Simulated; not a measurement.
# Tb2Cl2N4H4, PBE: a self-consistent calculation at fixed positions

Program: an electronic-structure code (development build), plane waves with its own PAW datasets. The cell is a known structure type with other elements put in, then strained and with its atoms displaced. It was generated, and needn't be a real material.

## Input

Lengths are in Å, energies in eV and positions fractional. Keys for the starting density, mixing and convergence are left out.

```yaml
crystal:
  lattice:
    - [6.062657, -0.07711, -0.057533]
    - [-0.046489, 3.803242, 0.076993]
    - [-2.332888, 0.1586, 6.445536]
  atoms:
    - { symbol: Tb, position: [0.296001, 0.251931, 0.12213] }
    - { symbol: Tb, position: [0.699844, 0.752723, 0.876228] }
    - { symbol: Cl, position: [0.244273, 0.749825, 0.435336] }
    - { symbol: Cl, position: [0.759622, 0.25418, 0.566343] }
    - { symbol: "N", position: [0.100072, 0.748635, 0.91529] }
    - { symbol: "N", position: [0.900793, 0.24728, 0.087957] }
    - { symbol: H, position: [0.11894, 0.746725, 0.772712] }
    - { symbol: H, position: [0.880725, 0.251806, 0.226213] }
    - { symbol: "N", position: [0.561774, 0.747891, 0.163627] }
    - { symbol: "N", position: [0.439011, 0.250589, 0.838271] }
    - { symbol: H, position: [0.688749, 0.750213, 0.306185] }
    - { symbol: H, position: [0.314931, 0.247282, 0.69636] }
kpoints:
  mp_grid: { grid: [3, 5, 3], shift: [0.0, 0.0, 0.5] }
magnetization:
  spin_polarized: false
scf:
  occupations: { method: fermi_dirac }
  lower_state_search: "off"
hamiltonian:
  pseudopotentials: { kind: paw }
  xc: pbe
basis:
  ecutwfc: 420
```

## Result

- Free energy: -23641.0204 eV per cell, -1970.0850 eV per atom (its zero depends on the PAW datasets)
- Energy extrapolated to zero smearing: -23640.3948 eV per cell
- Valence electrons: 76
- k-points at the start of the run: 23
- Spin: not polarised

Electrons near each atom are the smooth valence density's integral over a sphere (radii in Å: Tb 1.40, Cl 1.28, N 1.02, H 0.66). The spheres may overlap, only waves up to 11 Å⁻¹ are summed, and the values aren't ionic charges.

| Atom | Electrons |
|---|---|
| Tb 1 | 16.87 |
| Tb 2 | 16.86 |
| Cl 3 | 6.18 |
| Cl 4 | 6.18 |
| N 5 | 4.89 |
| N 6 | 4.91 |
| H 7 | 0.95 |
| H 8 | 0.99 |
| N 9 | 4.88 |
| N 10 | 4.90 |
| H 11 | 0.97 |
| H 12 | 0.99 |

Long-wave Fourier components of the smooth valence density, as its integral over the cell times exp(-iG·r), in electrons:

| h k l | d, Å | Re | Im |
|---|---|---|---|
| 0 0 1 | 6.419 | 25.1 | 0.08 |
| 1 0 0 | 5.681 | -9.44 | -0.12 |
| 1 0 -1 | 5.261 | 12.4 | 0.09 |
| 0 1 0 | 3.800 | -0.10 | -0.01 |
| 1 0 1 | 3.667 | -18.4 | -0.47 |
| 1 0 -2 | 3.337 | 17.5 | 0.08 |
| 0 1 1 | 3.329 | -11.5 | 0.07 |
| 0 1 -1 | 3.214 | 11.5 | -0.32 |
| 0 0 2 | 3.210 | 4.14 | -0.07 |
| 1 -1 0 | 3.173 | 14.2 | 0.66 |
| 1 1 0 | 3.145 | -14.1 | -0.10 |
| 1 -1 -1 | 3.143 | 15.9 | 0.57 |
| 1 1 -1 | 3.021 | -15.1 | 0.45 |
| 2 0 -1 | 3.016 | -11.1 | -0.62 |

This state isn't known to be the ground state.
